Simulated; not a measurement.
# BaAg2S2, r2SCAN: a self-consistent calculation at fixed positions

Program: an electronic-structure code (development build), plane waves with its own PAW datasets. The cell is strained, with displaced atoms. It was generated, and needn't be a real material.

## Input

Lengths are in Å, energies in eV and positions fractional. Keys for the starting density, mixing and convergence are left out.

```yaml
crystal:
  lattice:
    - [4.435396, -6.9e-05, 0.003306]
    - [-2.217758, 3.852711, -0.008702]
    - [0.005422, -0.01335, 7.280077]
  atoms:
    - { symbol: Ba, position: [0.99247, 0.001405, 0.98561] }
    - { symbol: Ag, position: [0.292273, 0.630121, 0.618153] }
    - { symbol: Ag, position: [0.684147, 0.354881, 0.382086] }
    - { symbol: S, position: [0.352416, 0.682611, 0.239996] }
    - { symbol: S, position: [0.630388, 0.308324, 0.730305] }
kpoints:
  mp_grid: { grid: [5, 5, 3], shift: [0.5, 0.5, 0.0] }
magnetization:
  spin_polarized: false
scf:
  occupations: { method: fermi_dirac }
  lower_state_search: "off"
hamiltonian:
  pseudopotentials: { kind: paw }
  xc: r2scan
basis:
  ecutwfc: 500
```

## Result

- Free energy: -22989.1604 eV per cell, -4597.8321 eV per atom (its zero depends on the PAW datasets)
- Energy extrapolated to zero smearing: -22989.1604 eV per cell
- Valence electrons: 60
- k-points at the start of the run: 38
- Spin: not polarised

Electrons near each atom are the smooth valence density's integral over a sphere (radii in Å: Ba 1.40, Ag 1.40, S 1.32). The spheres may overlap, only waves up to 11 Å⁻¹ are summed, and the values aren't ionic charges.

| Atom | Electrons |
|---|---|
| Ba 1 | 7.36 |
| Ag 2 | 17.97 |
| Ag 3 | 17.97 |
| S 4 | 5.30 |
| S 5 | 5.35 |

Long-wave Fourier components of the smooth valence density, as the integral over the cell of the density times exp(-iG·r), in electrons:

| h k l | d, Å | Re | Im |
|---|---|---|---|
| 0 0 1 | 7.280 | -18.3 | 0.68 |
| 0 1 0 | 3.853 | -16.9 | -1.01 |
| 1 -1 0 | 3.844 | -13.2 | -0.18 |
| 1 0 0 | 3.844 | -9.57 | -0.77 |
| 0 0 2 | 3.640 | 0.09 | -0.46 |
| 0 1 -1 | 3.410 | 25.5 | 1.29 |
| 1 -1 1 | 3.404 | 4.02 | 1.16 |
| 0 1 1 | 3.400 | 9.19 | 1.04 |
| 1 0 -1 | 3.400 | -1.52 | -1.20 |
| 1 0 1 | 3.398 | 23.5 | 1.63 |
| 1 -1 -1 | 3.395 | 24.7 | 0.98 |
| 0 1 -2 | 2.651 | -14.4 | -1.69 |
| 1 -1 2 | 2.647 | 23.1 | 1.46 |
| 1 0 -2 | 2.644 | 25.9 | 0.90 |

This state isn't known to be the ground state.
